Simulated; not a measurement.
# Ga2Gd, a composed functional: a self-consistent calculation at fixed positions

Program: an electronic-structure code (development build), plane waves with its own PAW datasets. The cell is a known structure type with other elements put in, at an estimated volume. It was generated, and needn't be a real material.

## Input

Lengths are in Å, energies in eV and positions fractional. Keys for the starting density, mixing and convergence are left out.

```yaml
crystal:
  lattice:
    - [4.391155, 0.0, 0.0]
    - [-2.195577, 3.802856, 0.0]
    - [0.0, 0.0, 4.258841]
  atoms:
    - { symbol: Ga, position: [0.3333, 0.6667, 0.5] }
    - { symbol: Ga, position: [0.6666, 0.3333, 0.5] }
    - { symbol: Gd, position: [0.0, 0.0, 0.0], spin: 7.0 }
kpoints:
  mp_grid: { grid: [3, 3, 3], shift: [0, 0, 0] }
magnetization:
  spin_polarized: true
scf:
  occupations: { method: fermi_dirac, width: 0.0108 }
hamiltonian:
  pseudopotentials: { kind: paw }
  xc: { exchange: pbe, correlation: pbe, exx: { coeff: 0.091 } }
basis:
  ecutwfc: 420
```

## Result

The hybrid ran on the mesh above. Its free energy and density were then corrected to a 5×5×4 mesh, by adding the change that a PBE run showed between the two meshes.

- Free energy: -16900.7947 eV per cell, -5633.5982 eV per atom (its zero depends on the PAW datasets)
- Valence electrons: 44
- k-points at the start of the run: 8
- Spin: collinear
- Total spin moment of the cell: about 7.1 μB

Electrons near each atom are the smooth valence density's integral over a sphere (radii in Å: Ga 1.40, Gd 1.40). The spheres may overlap, only waves up to 11 Å⁻¹ are summed, and the values aren't ionic charges. The spin moments are the program's own, from other spheres that don't overlap.

| Atom | Electrons | Spin moment, μB |
|---|---|---|
| Ga 1 | 12.14 | -0.02 |
| Ga 2 | 12.14 | -0.02 |
| Gd 3 | 15.55 | 7.19 |

Long-wave Fourier components of the smooth valence density, as its integral over the cell times exp(-iG·r), in electrons:

| h k l | d, Å | Re | Im |
|---|---|---|---|
| 0 0 1 | 4.259 | -8.09 | 0.00 |
| 0 1 0 | 3.803 | 2.05 | 0.00 |
| 1 0 0 | 3.803 | 2.04 | 0.00 |
| 1 -1 0 | 3.803 | 2.04 | 0.00 |
| 0 1 1 | 2.837 | 18.6 | 0.00 |
| 0 1 -1 | 2.837 | 18.6 | 0.00 |
| 1 0 1 | 2.837 | 18.6 | 0.00 |
| 1 0 -1 | 2.837 | 18.6 | 0.00 |
| 1 -1 1 | 2.837 | 18.6 | 0.00 |
| 1 -1 -1 | 2.837 | 18.6 | 0.00 |
| 1 1 0 | 2.196 | 22.2 | 0.00 |
| 1 -2 0 | 2.196 | 22.2 | 0.00 |
| 2 -1 0 | 2.196 | 22.2 | 0.01 |
| 0 0 2 | 2.129 | 21.6 | 0.00 |

This state isn't known to be the ground state.
